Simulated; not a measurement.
# H2Si2Ga2Ca2, PBE: a self-consistent calculation at fixed positions

Program: an electronic-structure code (development build), plane waves with its own PAW datasets. The cell is strained, with displaced atoms. It was generated, and needn't be a real material.

## Input

Lengths are in Å, energies in eV and positions fractional. Keys for the starting density, mixing and convergence are left out.

```yaml
crystal:
  lattice:
    - [4.025545, -0.052058, -4.597093]
    - [-2.113958, 3.663464, -0.04819]
    - [4.006756, -0.192468, 4.580954]
  atoms:
    - { symbol: H, position: [0.38025, 0.400453, 0.287613] }
    - { symbol: H, position: [0.852011, 0.346139, 0.791302] }
    - { symbol: Si, position: [0.475393, 0.677045, 0.911558] }
    - { symbol: Si, position: [0.92653, 0.684399, 0.402846] }
    - { symbol: Ga, position: [0.075359, 0.332029, 0.617778] }
    - { symbol: Ga, position: [0.548685, 0.324535, 0.125976] }
    - { symbol: Ca, position: [0.979164, 0.016799, 0.04301] }
    - { symbol: Ca, position: [0.521688, 0.001067, 0.526921] }
kpoints:
  mp_grid: { grid: [3, 5, 4], shift: [0.0, 0.0, 0.0] }
magnetization:
  spin_polarized: false
scf:
  occupations: { method: fermi_dirac }
  lower_state_search: "off"
hamiltonian:
  pseudopotentials: { kind: paw }
  xc: pbe
basis:
  ecutwfc: 420
```

## Result

- Free energy: -12505.2699 eV per cell, -1563.1587 eV per atom (its zero depends on the PAW datasets)
- Energy extrapolated to zero smearing: -12505.2616 eV per cell
- Valence electrons: 56
- k-points at the start of the run: 31
- Spin: not polarised

Electrons near each atom are the smooth valence density's integral over a sphere (radii in Å: H 0.66, Si 1.40, Ga 1.40, Ca 1.40). The spheres may overlap, only waves up to 11 Å⁻¹ are summed, and the values aren't ionic charges.

| Atom | Electrons |
|---|---|
| H 1 | 0.73 |
| H 2 | 0.67 |
| Si 3 | 3.44 |
| Si 4 | 3.47 |
| Ga 5 | 12.25 |
| Ga 6 | 12.55 |
| Ca 7 | 8.49 |
| Ca 8 | 8.50 |

Long-wave Fourier components of the smooth valence density, as its integral over the cell times exp(-iG·r), in electrons:

| h k l | d, Å | Re | Im |
|---|---|---|---|
| 1 0 0 | 5.531 | -1.08 | 1.37 |
| 0 0 1 | 5.432 | -0.48 | -1.33 |
| 1 0 -1 | 4.588 | -8.85 | -4.24 |
| 0 1 -1 | 3.875 | 0.61 | 0.05 |
| 1 -1 0 | 3.806 | 1.74 | 2.62 |
| 0 1 0 | 3.596 | 0.78 | -16.2 |
| 1 -1 1 | 3.596 | -1.56 | -16.3 |
| 1 0 1 | 3.417 | 1.34 | 13.9 |
| 1 1 -1 | 2.872 | 11.6 | 16.9 |
| 0 1 -2 | 2.844 | 26.8 | -2.25 |
| 2 -1 0 | 2.816 | 14.4 | 14.4 |
| 2 0 -1 | 2.811 | -0.75 | 6.44 |
| 1 -1 -1 | 2.790 | 23.9 | -5.94 |
| 1 0 -2 | 2.772 | 1.35 | 1.31 |

This state isn't known to be the ground state.
